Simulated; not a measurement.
# CeReO6Ba2, a composed functional: a self-consistent calculation at fixed positions

Program: an electronic-structure code (development build), plane waves with its own PAW datasets. The cell is a slab in vacuum. It was generated, and needn't be a real material.

## Input

Lengths are in Å, energies in eV and positions fractional. Keys for the starting density, mixing and convergence are left out.

```yaml
crystal:
  lattice:
    - [10.277202, 0.0, 0.0]
    - [-1.610974, -5.837871, 0.0]
    - [0.0, 0.0, 19.05295]
  atoms:
    - { symbol: Ce, position: [0.10889, 0.701985, 0.55387486] }
    - { symbol: Re, position: [0.828377, 0.11165, 0.49108218] }
    - { symbol: O, position: [0.188506, 0.770066, 0.45015311] }
    - { symbol: O, position: [0.690121, 0.289437, 0.45124946] }
    - { symbol: O, position: [0.473171, 0.396155, 0.51252545] }
    - { symbol: O, position: [0.949659, 0.890876, 0.52454849] }
    - { symbol: O, position: [0.952029, 0.393778, 0.51723864] }
    - { symbol: O, position: [0.689141, 0.80651, 0.44612514] }
    - { symbol: Ba, position: [0.187236, 0.305111, 0.45149286] }
    - { symbol: Ba, position: [0.480162, 0.896644, 0.51893634] }
kpoints:
  mp_grid: { grid: [2, 3, 1], shift: [0.5, 0.5, 0.0] }
magnetization:
  spin_polarized: false
scf:
  occupations: { method: fermi_dirac }
  lower_state_search: "off"
hamiltonian:
  pseudopotentials: { kind: paw }
  xc:
    exchange: { pbe: { weight: 1.0, kappa: 0.732, mu: 0.15 } }
    correlation: pbesol
efield:
  axis: 3
  dipole_correction: true
basis:
  ecutwfc: 420
```

## Result

- Free energy: -32441.4734 eV per cell, -3244.1473 eV per atom (its zero depends on the PAW datasets)
- Energy extrapolated to zero smearing: -32441.2817 eV per cell
- Valence electrons: 83
- k-points at the start of the run: 3
- Spin: not polarised

Electrons near each atom are the smooth valence density's integral over a sphere (radii in Å: Ce 1.40, Re 1.40, O 0.95, Ba 1.40). The spheres may overlap, only waves up to 11 Å⁻¹ are summed, and the values aren't ionic charges.

| Atom | Electrons |
|---|---|
| Ce 1 | 9.55 |
| Re 2 | 13.36 |
| O 3 | 5.54 |
| O 4 | 5.32 |
| O 5 | 5.31 |
| O 6 | 5.50 |
| O 7 | 5.66 |
| O 8 | 5.35 |
| Ba 9 | 7.31 |
| Ba 10 | 7.30 |

Long-wave Fourier components of the smooth valence density, as its integral over the cell times exp(-iG·r), in electrons:

| h k l | d, Å | Re | Im |
|---|---|---|---|
| 0 0 1 | 19.053 | -79.4 | -2.46 |
| 1 0 0 | 9.907 | 12.6 | 5.03 |
| 0 0 2 | 9.527 | 69.5 | 4.55 |
| 1 0 1 | 8.790 | -9.84 | -3.41 |
| 1 0 -1 | 8.790 | -14.1 | -7.45 |
| 1 0 2 | 6.867 | 6.30 | 2.80 |
| 1 0 -2 | 6.867 | 14.0 | 10.1 |
| 0 0 3 | 6.351 | -55.5 | -5.87 |
| 0 1 0 | 5.838 | 6.51 | 0.25 |
| 1 -1 0 | 5.742 | -10.8 | 10.1 |
| 0 1 1 | 5.582 | -9.81 | -0.42 |
| 0 1 -1 | 5.582 | -3.11 | 0.98 |
| 1 -1 1 | 5.498 | 13.0 | -12.0 |
| 1 -1 -1 | 5.498 | 7.38 | -7.99 |

This state isn't known to be the ground state.
